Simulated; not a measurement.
# YCl6FCs2, r2SCAN: a self-consistent calculation at fixed positions

Program: an electronic-structure code (development build), plane waves with its own PAW datasets. The cell is a known structure type with other elements put in, at an estimated volume. It was generated, and needn't be a real material.

## Input

Lengths are in Å, energies in eV and positions fractional. Keys for the starting density, mixing and convergence are left out.

```yaml
crystal:
  lattice:
    - [0.0, 5.298228, 5.298228]
    - [5.298228, 0.0, 5.298228]
    - [5.298228, 5.298228, 0.0]
  atoms:
    - { symbol: "Y", position: [0.0, 0.0, 0.0] }
    - { symbol: Cl, position: [0.74954, 0.25046, 0.25046] }
    - { symbol: Cl, position: [0.25046, 0.74954, 0.25046] }
    - { symbol: Cl, position: [0.25046, 0.74954, 0.74954] }
    - { symbol: Cl, position: [0.74954, 0.25046, 0.74954] }
    - { symbol: Cl, position: [0.25046, 0.25046, 0.74954] }
    - { symbol: Cl, position: [0.74954, 0.74954, 0.25046] }
    - { symbol: F, position: [0.5, 0.5, 0.5] }
    - { symbol: Cs, position: [0.25, 0.25, 0.25] }
    - { symbol: Cs, position: [0.75, 0.75, 0.75] }
kpoints:
  mp_grid: { grid: [3, 3, 3], shift: [0.0, 0.0, 0.0] }
magnetization:
  spin_polarized: false
scf:
  occupations: { method: methfessel_paxton, width: 0.01 }
  lower_state_search: "off"
hamiltonian:
  pseudopotentials: { kind: paw }
  xc: r2scan
basis:
  ecutwfc: 500
```

## Result

- Free energy: -22557.8627 eV per cell, -2255.7863 eV per atom (its zero depends on the PAW datasets)
- Energy extrapolated to zero smearing: -22557.8627 eV per cell
- Valence electrons: 78
- k-points at the start of the run: 4
- Spin: not polarised

Electrons near each atom are the smooth valence density's integral over a sphere (radii in Å: Y 1.40, Cl 1.28, F 0.96, Cs 1.40). The spheres may overlap, only waves up to 11 Å⁻¹ are summed, and the values aren't ionic charges.

| Atom | Electrons |
|---|---|
| Y 1 | 8.79 |
| Cl 2 | 6.15 |
| Cl 3 | 6.15 |
| Cl 4 | 6.15 |
| Cl 5 | 6.15 |
| Cl 6 | 6.15 |
| Cl 7 | 6.15 |
| F 8 | 6.44 |
| Cs 9 | 6.67 |
| Cs 10 | 6.67 |

Long-wave Fourier components of the smooth valence density, as its integral over the cell times exp(-iG·r), in electrons:

| h k l | d, Å | Re | Im |
|---|---|---|---|
| 0 0 1 | 6.118 | 1.91 | 0.00 |
| 0 1 0 | 6.118 | 1.91 | 0.00 |
| 1 0 0 | 6.118 | 1.91 | 0.00 |
| 1 1 1 | 6.118 | 1.91 | 0.00 |
| 0 1 1 | 5.298 | 13.9 | 0.00 |
| 1 0 1 | 5.298 | 13.9 | 0.00 |
| 1 1 0 | 5.298 | 13.9 | 0.00 |
| 0 1 -1 | 3.746 | 11.8 | 0.00 |
| 1 0 -1 | 3.746 | 11.8 | 0.00 |
| 1 1 2 | 3.746 | 11.8 | 0.00 |
| 1 2 1 | 3.746 | 11.8 | 0.00 |
| 1 -1 0 | 3.746 | 11.8 | 0.00 |
| 2 1 1 | 3.746 | 11.8 | 0.00 |
| 0 1 2 | 3.195 | -0.03 | 0.00 |

This state isn't known to be the ground state.
